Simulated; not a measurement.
# S7P2Cu2, a composed functional +U: a self-consistent calculation at fixed positions

Program: an electronic-structure code (development build), plane waves with its own PAW datasets. The cell is a known structure type with other elements put in, at an estimated volume. It was generated, and needn't be a real material.

## Input

Lengths are in Å, energies in eV and positions fractional. Keys for the starting density, mixing and convergence are left out.

```yaml
crystal:
  lattice:
    - [0.0, 5.659729, 0.0]
    - [5.287238, -2.829864, 0.0]
    - [1.888088, 0.0, -7.669578]
  atoms:
    - { symbol: S, position: [0.7886, 0.0526, 0.7638] }
    - { symbol: S, position: [0.736, 0.9474, 0.2362] }
    - { symbol: S, position: [0.6253, 0.5186, 0.6437] }
    - { symbol: S, position: [0.1067, 0.4814, 0.3563] }
    - { symbol: P, position: [0.9208, 0.8262, 0.7056] }
    - { symbol: P, position: [0.0946, 0.1738, 0.2944] }
    - { symbol: Cu, position: [0.2092, 0.4184, 0.8025] }
    - { symbol: Cu, position: [0.7908, 0.5816, 0.1975] }
    - { symbol: S, position: [0.1217, 0.7466, 0.8926] }
    - { symbol: S, position: [0.3751, 0.2534, 0.1074] }
    - { symbol: S, position: [0.2188, 0.0, 0.5] }
kpoints:
  mp_grid: { grid: [4, 4, 3], shift: [0.0, 0.5, 0.0] }
magnetization:
  spin_polarized: false
scf:
  occupations: { method: fermi_dirac }
  lower_state_search: "off"
hamiltonian:
  pseudopotentials: { kind: paw }
  xc: { exchange: r2scan, correlation: pbe }
  hubbard:
    projectors: all-electron-ortho-atomic
    sites: [{ species: P, l: p, u_eff: 1.59 }]
basis:
  ecutwfc: 500
```

## Result

- Free energy: -21119.2888 eV per cell, -1919.9353 eV per atom (its zero depends on the PAW datasets)
- Energy extrapolated to zero smearing: -21119.1242 eV per cell
- Valence electrons: 90
- k-points at the start of the run: 16
- Spin: not polarised

Electrons near each atom are the smooth valence density's integral over a sphere (radii in Å: S 1.32, P 1.39, Cu 1.40). The spheres may overlap, only waves up to 11 Å⁻¹ are summed, and the values aren't ionic charges.

| Atom | Electrons |
|---|---|
| S 1 | 5.50 |
| S 2 | 5.50 |
| S 3 | 5.50 |
| S 4 | 5.50 |
| P 5 | 5.97 |
| P 6 | 5.97 |
| Cu 7 | 18.19 |
| Cu 8 | 18.19 |
| S 9 | 5.50 |
| S 10 | 5.50 |
| S 11 | 5.67 |

Eigenvalues of the Hubbard occupation matrices (for one spin):

- P 5 3p: 0.46 0.47 0.48
- P 6 3p: 0.46 0.47 0.48

Long-wave Fourier components of the smooth valence density, as its integral over the cell times exp(-iG·r), in electrons:

| h k l | d, Å | Re | Im |
|---|---|---|---|
| 0 0 1 | 7.670 | 6.75 | 0.00 |
| 0 1 0 | 5.134 | -22.8 | 0.00 |
| 1 0 0 | 4.957 | 16.1 | -1.55 |
| 1 -1 0 | 4.957 | 16.1 | -1.55 |
| 0 1 1 | 4.834 | -1.85 | 0.00 |
| 1 0 1 | 4.401 | 23.6 | 0.33 |
| 1 -1 -1 | 4.401 | 23.6 | 0.33 |
| 1 0 -1 | 3.960 | -22.3 | -0.29 |
| 1 -1 1 | 3.960 | -22.3 | -0.29 |
| 0 1 -1 | 3.861 | -15.9 | 0.00 |
| 0 0 2 | 3.835 | -32.9 | 0.00 |
| 0 1 2 | 3.499 | 24.2 | 0.00 |
| 1 0 2 | 3.218 | 13.8 | -0.85 |
| 1 -1 -2 | 3.218 | 13.8 | -0.85 |

This state isn't known to be the ground state.
